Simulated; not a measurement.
# Bi2O10, r2SCAN: a self-consistent calculation at fixed positions

Program: an electronic-structure code (development build), plane waves with its own PAW datasets. The cell is a known structure type with other elements put in, then strained and with its atoms displaced. It was generated, and needn't be a real material.

## Input

Lengths are in Å, energies in eV and positions fractional. Keys for the starting density, mixing and convergence are left out.

```yaml
crystal:
  lattice:
    - [0.012998, 4.948336, 0.041184]
    - [4.922869, 0.012998, -0.008719]
    - [2.477861, 2.433771, -5.614294]
  atoms:
    - { symbol: Bi, position: [0.875291, 0.620623, 0.743868] }
    - { symbol: Bi, position: [0.141753, 0.402004, 0.24831] }
    - { symbol: O, position: [0.425082, 0.183053, 0.739347] }
    - { symbol: O, position: [0.594787, 0.827736, 0.300439] }
    - { symbol: O, position: [0.693286, 0.338267, 0.614268] }
    - { symbol: O, position: [0.785624, 0.694097, 0.165219] }
    - { symbol: O, position: [0.24903, 0.023837, 0.556912] }
    - { symbol: O, position: [0.565991, 0.211731, 0.056234] }
    - { symbol: O, position: [0.300602, 0.631982, 0.437959] }
    - { symbol: O, position: [0.16227, 0.321383, 0.891408] }
    - { symbol: O, position: [0.778269, 0.918773, 0.417978] }
    - { symbol: O, position: [0.425533, 0.785897, 0.921917] }
kpoints:
  mp_grid: { grid: [4, 4, 3], shift: [0.0, 0.5, 0.0] }
magnetization:
  spin_polarized: false
scf:
  occupations: { method: fermi_dirac }
  lower_state_search: "off"
hamiltonian:
  pseudopotentials: { kind: paw }
  xc: r2scan
basis:
  ecutwfc: 500
```

## Result

- Free energy: -30475.9895 eV per cell, -2539.6658 eV per atom (its zero depends on the PAW datasets)
- Energy extrapolated to zero smearing: -30475.8809 eV per cell
- Valence electrons: 90
- k-points at the start of the run: 24
- Spin: not polarised

Electrons near each atom are the smooth valence density's integral over a sphere (radii in Å: Bi 1.40, O 0.95). The spheres may overlap, only waves up to 11 Å⁻¹ are summed, and the values aren't ionic charges.

| Atom | Electrons |
|---|---|
| Bi 1 | 12.66 |
| Bi 2 | 12.59 |
| O 3 | 5.61 |
| O 4 | 5.69 |
| O 5 | 5.86 |
| O 6 | 5.71 |
| O 7 | 5.43 |
| O 8 | 5.45 |
| O 9 | 5.65 |
| O 10 | 5.50 |
| O 11 | 5.54 |
| O 12 | 5.47 |

Long-wave Fourier components of the smooth valence density, as its integral over the cell times exp(-iG·r), in electrons:

| h k l | d, Å | Re | Im |
|---|---|---|---|
| 0 0 1 | 5.630 | -4.25 | 0.45 |
| 1 0 0 | 4.558 | -2.34 | -0.21 |
| 0 1 1 | 4.516 | -0.67 | -4.41 |
| 0 1 0 | 4.505 | -10.1 | 2.31 |
| 1 0 1 | 4.502 | -5.15 | -1.17 |
| 1 1 1 | 3.499 | -1.14 | 2.66 |
| 1 -1 0 | 3.481 | -1.07 | 0.58 |
| 1 0 -1 | 3.014 | -1.68 | 0.11 |
| 0 1 2 | 2.990 | 4.14 | 0.26 |
| 1 1 0 | 2.984 | -22.4 | 2.32 |
| 0 1 -1 | 2.980 | -8.28 | -3.77 |
| 1 -1 -1 | 2.979 | -23.3 | 5.01 |
| 1 0 2 | 2.967 | -0.97 | -5.39 |
| 1 1 2 | 2.960 | 24.8 | -4.91 |

This state isn't known to be the ground state.
